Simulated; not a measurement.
# CrO3K, r2SCAN +U: a self-consistent calculation at fixed positions

Program: an electronic-structure code (development build), plane waves with its own PAW datasets. The cell is a known structure type with other elements put in, at an estimated volume. It was generated, and needn't be a real material.

## Input

Lengths are in Å, energies in eV and positions fractional. Keys for the starting density, mixing and convergence are left out.

```yaml
crystal:
  lattice:
    - [3.82291547, 0.0, 0.0]
    - [0.0, 3.82291547, 0.0]
    - [0.0, 0.0, 3.82291547]
  symmetry: { detect: false, time_reversal: true }
  atoms:
    - { symbol: Cr, position: [0.0, 0.0, 0.0], spin: 1.0 }
    - { symbol: O, position: [0.5, 0.0, 0.0] }
    - { symbol: O, position: [0.0, 0.5, 0.0] }
    - { symbol: O, position: [0.0, 0.0, 0.5] }
    - { symbol: K, position: [0.5, 0.5, 0.5] }
kpoints:
  mp_grid: { grid: [5, 5, 5], shift: [0.0, 0.0, 0.0] }
magnetization:
  spin_polarized: true
scf:
  occupations: { method: gaussian, width: 0.0124 }
hamiltonian:
  pseudopotentials: { kind: paw }
  xc: r2scan
  hubbard:
    projectors: all-electron-ortho-atomic
    sites: [{ species: Cr, l: d, u_eff: 2.28 }]
basis:
  ecutwfc: 500
```

## Result

- Free energy: -6629.7556 eV per cell, -1325.9511 eV per atom (its zero depends on the PAW datasets)
- Energy extrapolated to zero smearing: -6629.7555 eV per cell
- Valence electrons: 41
- k-points at the start of the run: 63
- Spin: collinear
- Total spin moment of the cell: about 1.0 μB

Electrons near each atom are the smooth valence density's integral over a sphere (radii in Å: Cr 1.40, O 0.95, K 1.40). The spheres may overlap, only waves up to 11 Å⁻¹ are summed, and the values aren't ionic charges. The spin moments are the program's own, from other spheres that don't overlap.

| Atom | Electrons | Spin moment, μB |
|---|---|---|
| Cr 1 | 14.50 | 1.64 |
| O 2 | 5.67 | -0.29 |
| O 3 | 5.67 | -0.29 |
| O 4 | 5.67 | -0.29 |
| K 5 | 7.98 | -0.01 |

Eigenvalues of the Hubbard occupation matrices (spin up; spin down):

- Cr 1 3d: 0.40 0.40 0.78 0.78 0.78; 0.17 0.17 0.17 0.32 0.32

Long-wave Fourier components of the smooth valence density, as its integral over the cell times exp(-iG·r), in electrons:

| h k l | d, Å | Re | Im |
|---|---|---|---|
| 0 0 1 | 3.823 | 9.33 | 0.00 |
| 0 1 0 | 3.823 | 9.33 | 0.00 |
| 1 0 0 | 3.823 | 9.33 | 0.00 |
| 0 1 1 | 2.703 | 8.88 | 0.00 |
| 0 1 -1 | 2.703 | 8.88 | 0.00 |
| 1 0 1 | 2.703 | 8.88 | 0.00 |
| 1 0 -1 | 2.703 | 8.88 | 0.00 |
| 1 1 0 | 2.703 | 8.88 | 0.00 |
| 1 -1 0 | 2.703 | 8.88 | 0.00 |
| 1 1 1 | 2.207 | -6.55 | 0.00 |
| 1 1 -1 | 2.207 | -6.55 | 0.00 |
| 1 -1 1 | 2.207 | -6.55 | 0.00 |
| 1 -1 -1 | 2.207 | -6.55 | 0.00 |
| 0 0 2 | 1.911 | 17.3 | 0.00 |

This state isn't known to be the ground state.
